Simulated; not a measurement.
# Yb2Ir4, PBE: a self-consistent calculation at fixed positions

Program: an electronic-structure code (development build), plane waves with its own PAW datasets. The cell is a slab in vacuum. It was generated, and needn't be a real material.

## Input

Lengths are in Å, energies in eV and positions fractional. Keys for the starting density, mixing and convergence are left out.

```yaml
crystal:
  lattice:
    - [5.213118, 0.0, 0.0]
    - [2.662579, -4.498804, 0.0]
    - [0.0, 0.0, 16.345327]
  atoms:
    - { symbol: Yb, position: [0.04849, 0.065303, 0.048987] }
    - { symbol: Yb, position: [0.40676, 0.396308, 0.109604] }
    - { symbol: Ir, position: [0.395257, 0.889164, 0.21175] }
    - { symbol: Ir, position: [0.720865, 0.736375, 0.07813] }
    - { symbol: Ir, position: [0.887291, 0.39694, 0.207079] }
    - { symbol: Ir, position: [0.890265, 0.895357, 0.209177] }
kpoints:
  mp_grid: { grid: [4, 4, 1], shift: [0.0, 0.0, 0.0] }
magnetization:
  spin_polarized: false
scf:
  occupations: { method: fermi_dirac }
  lower_state_search: "off"
hamiltonian:
  pseudopotentials: { kind: paw }
  xc: pbe
basis:
  ecutwfc: 420
```

## Result

- Free energy: -75328.6350 eV per cell, -12554.7725 eV per atom (its zero depends on the PAW datasets)
- Energy extrapolated to zero smearing: -75328.4011 eV per cell
- Valence electrons: 116
- k-points at the start of the run: 10
- Spin: not polarised

Electrons near each atom are the smooth valence density's integral over a sphere (radii in Å: Yb 1.40, Ir 1.40). The spheres may overlap, only waves up to 11 Å⁻¹ are summed, and the values aren't ionic charges.

| Atom | Electrons |
|---|---|
| Yb 1 | 22.11 |
| Yb 2 | 22.13 |
| Ir 3 | 16.00 |
| Ir 4 | 16.00 |
| Ir 5 | 16.04 |
| Ir 6 | 16.01 |

Long-wave Fourier components of the smooth valence density, as its integral over the cell times exp(-iG·r), in electrons:

| h k l | d, Å | Re | Im |
|---|---|---|---|
| 0 0 1 | 16.345 | 68.0 | -78.4 |
| 0 0 2 | 8.173 | -9.71 | -71.2 |
| 0 0 3 | 5.448 | -25.7 | -18.7 |
| 1 1 0 | 4.535 | 5.77 | -10.7 |
| 0 1 0 | 4.499 | 11.2 | 1.99 |
| 1 0 0 | 4.486 | 9.59 | 5.16 |
| 1 1 1 | 4.370 | 1.05 | -4.29 |
| 1 1 -1 | 4.370 | 13.2 | -4.11 |
| 0 1 1 | 4.338 | 10.6 | -7.73 |
| 0 1 -1 | 4.338 | 1.90 | 1.56 |
| 1 0 1 | 4.326 | 11.5 | -3.45 |
| 1 0 -1 | 4.326 | 0.00 | 3.33 |
| 0 0 4 | 4.086 | 3.12 | -4.86 |
| 1 1 2 | 3.965 | 9.90 | -1.26 |

This state isn't known to be the ground state.
